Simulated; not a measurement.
# CuS, LDA with spin-orbit coupling: a self-consistent calculation at fixed positions

Program: an electronic-structure code (development build), plane waves with its own PAW datasets. The cell is a known structure type with other elements put in, then strained and with its atoms displaced. It was generated, and needn't be a real material.

## Input

Lengths are in Å, energies in eV and positions fractional. Keys for the starting density, mixing and convergence are left out.

```yaml
crystal:
  lattice:
    - [0.00307, 2.570983, 2.571049]
    - [2.586876, -0.010197, 2.584315]
    - [2.572326, 2.569699, 0.004353]
  atoms:
    - { symbol: Cu, position: [0.993561, 0.002258, 0.020354], spin: 1, spin_axis: [0.70747, 0.70674, 0.0012] }
    - { symbol: S, position: [0.51125, 0.493765, 0.50194] }
kpoints:
  mp_grid: { grid: [6, 6, 6], shift: [0.0, 0.5, 0.0] }
magnetization:
  noncollinear: true
  spin_orbit: true
scf:
  occupations: { method: fermi_dirac }
hamiltonian:
  pseudopotentials: { kind: paw_fr }
  xc: lda
basis:
  ecutwfc: 420
```

## Result

- Free energy: -7425.4246 eV per cell, -3712.7123 eV per atom (its zero depends on the PAW datasets)
- Energy extrapolated to zero smearing: -7425.4054 eV per cell
- Valence electrons: 25
- k-points at the start of the run: 216
- Spin: spinor wavefunctions, with every site's spin moment under 0.01 μB

Electrons near each atom are the smooth valence density's integral over a sphere (radii in Å: Cu 1.40, S 1.32). The spheres may overlap, only waves up to 11 Å⁻¹ are summed, and the values aren't ionic charges.

| Atom | Electrons |
|---|---|
| Cu 1 | 18.23 |
| S 2 | 5.19 |

Long-wave Fourier components of the smooth valence density, as the integral over the cell of the density times exp(-iG·r), in electrons:

| h k l | d, Å | Re | Im |
|---|---|---|---|
| 0 1 0 | 2.990 | 11.9 | -0.31 |
| 1 1 1 | 2.974 | 11.9 | -1.36 |
| 1 0 0 | 2.969 | 11.9 | 0.77 |
| 0 0 1 | 2.967 | 11.8 | -1.82 |
| 0 1 1 | 2.578 | 15.2 | -1.86 |
| 1 1 0 | 2.575 | 15.3 | 0.30 |
| 1 0 1 | 2.575 | 15.2 | -1.33 |
| 1 2 1 | 1.828 | 11.0 | -1.23 |
| 1 -1 0 | 1.826 | 11.0 | 0.53 |
| 0 1 -1 | 1.824 | 10.9 | 1.22 |
| 2 1 1 | 1.818 | 10.9 | -0.69 |
| 1 1 2 | 1.818 | 10.7 | -2.42 |
| 1 0 -1 | 1.816 | 10.8 | 1.74 |
| 0 2 1 | 1.560 | 8.85 | -1.40 |

This state isn't known to be the ground state.
